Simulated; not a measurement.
# Ag4Sb4S8, revPBE: a self-consistent calculation at fixed positions

Program: an electronic-structure code (development build), plane waves with its own PAW datasets. The cell is a slab in vacuum. It was generated, and needn't be a real material.

## Input

Lengths are in Å, energies in eV and positions fractional. Keys for the starting density, mixing and convergence are left out.

```yaml
crystal:
  lattice:
    - [4.291846, 0.0, 0.0]
    - [-0.656514, -13.342226, 0.0]
    - [0.0, 0.0, 15.204001]
  atoms:
    - { symbol: Ag, position: [0.979595, 0.757138, 0.046386] }
    - { symbol: Ag, position: [0.909219, 0.257612, 0.037438] }
    - { symbol: Ag, position: [0.445253, 0.498956, 0.059733] }
    - { symbol: Ag, position: [0.509356, 0.012843, 0.024199] }
    - { symbol: Sb, position: [0.87279, 0.416824, 0.243821] }
    - { symbol: Sb, position: [0.36811, 0.154728, 0.236709] }
    - { symbol: Sb, position: [0.413765, 0.654645, 0.233207] }
    - { symbol: Sb, position: [0.979117, 0.902967, 0.269301] }
    - { symbol: S, position: [0.23345, 0.332473, 0.144665] }
    - { symbol: S, position: [0.749189, 0.257842, 0.347026] }
    - { symbol: S, position: [0.04948, 0.753864, 0.339198] }
    - { symbol: S, position: [0.630915, 0.833807, 0.175765] }
    - { symbol: S, position: [0.079863, 0.594903, 0.136219] }
    - { symbol: S, position: [0.596527, 0.981136, 0.374046] }
    - { symbol: S, position: [0.236394, 0.468826, 0.359474] }
    - { symbol: S, position: [0.715245, 0.092742, 0.126362] }
kpoints:
  mp_grid: { grid: [4, 2, 1], shift: [0.5, 0.0, 0.0] }
magnetization:
  spin_polarized: false
scf:
  occupations: { method: fermi_dirac, width: 0.0111 }
  lower_state_search: "off"
hamiltonian:
  pseudopotentials: { kind: paw }
  xc: revpbe
basis:
  ecutwfc: 420
```

## Result

- Free energy: -63579.0854 eV per cell, -3973.6928 eV per atom (its zero depends on the PAW datasets)
- Energy extrapolated to zero smearing: -63579.0825 eV per cell
- Valence electrons: 184
- k-points at the start of the run: 4
- Spin: not polarised

Electrons near each atom are the smooth valence density's integral over a sphere (radii in Å: Ag 1.40, Sb 1.40, S 1.32). The spheres may overlap, only waves up to 11 Å⁻¹ are summed, and the values aren't ionic charges.

| Atom | Electrons |
|---|---|
| Ag 1 | 17.84 |
| Ag 2 | 17.97 |
| Ag 3 | 17.95 |
| Ag 4 | 18.18 |
| Sb 5 | 13.01 |
| Sb 6 | 12.86 |
| Sb 7 | 13.13 |
| Sb 8 | 13.29 |
| S 9 | 5.39 |
| S 10 | 5.08 |
| S 11 | 5.33 |
| S 12 | 5.45 |
| S 13 | 5.59 |
| S 14 | 5.08 |
| S 15 | 5.15 |
| S 16 | 5.65 |

Long-wave Fourier components of the smooth valence density, as the integral over the cell of the density times exp(-iG·r), in electrons:

| h k l | d, Å | Re | Im |
|---|---|---|---|
| 0 0 1 | 15.204 | 72.8 | -114 |
| 0 1 0 | 13.342 | -0.75 | -0.95 |
| 0 1 1 | 10.028 | 0.49 | 1.56 |
| 0 1 -1 | 10.028 | -3.72 | -8.09 |
| 0 0 2 | 7.602 | -3.21 | -37.7 |
| 0 2 0 | 6.671 | -0.20 | 3.22 |
| 0 1 2 | 6.605 | 4.29 | 5.35 |
| 0 1 -2 | 6.605 | 5.92 | -15.8 |
| 0 2 1 | 6.109 | 0.75 | -5.73 |
| 0 2 -1 | 6.109 | -5.65 | -7.94 |
| 0 0 3 | 5.068 | 40.7 | -12.7 |
| 0 2 2 | 5.014 | -7.91 | 0.94 |
| 0 2 -2 | 5.014 | 11.8 | -5.73 |
| 0 1 3 | 4.738 | 9.39 | 4.51 |

This state isn't known to be the ground state.
